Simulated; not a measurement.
# Rb2NaCrP6, PBE: a self-consistent calculation at fixed positions

Program: an electronic-structure code (development build), plane waves with its own PAW datasets. The cell is a slab in vacuum. It was generated, and needn't be a real material.

## Input

Lengths are in Å, energies in eV and positions fractional. Keys for the starting density, mixing and convergence are left out.

```yaml
crystal:
  lattice:
    - [11.074933, 0.0, 0.0]
    - [-1.846427, -6.121979, 0.0]
    - [0.0, 0.0, 12.459516]
  atoms:
    - { symbol: Rb, position: [0.856806, 0.48259, 0.188536] }
    - { symbol: Rb, position: [0.585, 0.848692, 0.081482] }
    - { symbol: Na, position: [0.22256, 0.667049, 0.129894] }
    - { symbol: Cr, position: [0.947714, 0.025996, 0.026053] }
    - { symbol: P, position: [0.076397, 0.865719, 0.077007] }
    - { symbol: P, position: [0.068542, 0.314196, 0.075434] }
    - { symbol: P, position: [0.371398, 0.467836, 0.193175] }
    - { symbol: P, position: [0.364712, 0.010579, 0.189511] }
    - { symbol: P, position: [0.57452, 0.349113, 0.094518] }
    - { symbol: P, position: [0.86301, 0.99034, 0.179249] }
kpoints:
  mp_grid: { grid: [2, 3, 1], shift: [0.0, 0.0, 0.0] }
magnetization:
  spin_polarized: false
scf:
  occupations: { method: fermi_dirac, width: 0.0266 }
  lower_state_search: "off"
hamiltonian:
  pseudopotentials: { kind: paw }
  xc: pbe
basis:
  ecutwfc: 420
```

## Result

- Free energy: -15924.3230 eV per cell, -1592.4323 eV per atom (its zero depends on the PAW datasets)
- Energy extrapolated to zero smearing: -15924.3066 eV per cell
- Valence electrons: 71
- k-points at the start of the run: 4
- Spin: not polarised

Electrons near each atom are the smooth valence density's integral over a sphere (radii in Å: Rb 1.40, Na 1.40, Cr 1.40, P 1.39). The spheres may overlap, only waves up to 11 Å⁻¹ are summed, and the values aren't ionic charges.

| Atom | Electrons |
|---|---|
| Rb 1 | 7.50 |
| Rb 2 | 7.50 |
| Na 3 | 8.71 |
| Cr 4 | 14.04 |
| P 5 | 4.47 |
| P 6 | 4.54 |
| P 7 | 3.94 |
| P 8 | 3.94 |
| P 9 | 3.98 |
| P 10 | 4.46 |

Long-wave Fourier components of the smooth valence density, as its integral over the cell times exp(-iG·r), in electrons:

| h k l | d, Å | Re | Im |
|---|---|---|---|
| 0 0 1 | 12.460 | 47.7 | -40.8 |
| 1 0 0 | 10.603 | 13.1 | 1.02 |
| 1 0 1 | 8.075 | 10.8 | -1.16 |
| 1 0 -1 | 8.075 | 13.4 | 4.24 |
| 0 0 2 | 6.230 | 7.75 | -42.1 |
| 1 -1 0 | 6.122 | 3.17 | 8.70 |
| 0 1 0 | 6.122 | 8.12 | 5.11 |
| 1 -1 1 | 5.495 | 7.34 | 13.6 |
| 1 -1 -1 | 5.495 | 4.33 | 4.95 |
| 0 1 1 | 5.495 | 14.7 | 6.24 |
| 0 1 -1 | 5.495 | 6.64 | 1.50 |
| 1 0 2 | 5.371 | 7.32 | -1.07 |
| 1 0 -2 | 5.371 | 11.6 | 7.14 |
| 2 0 0 | 5.302 | 9.39 | 7.42 |

This state isn't known to be the ground state.
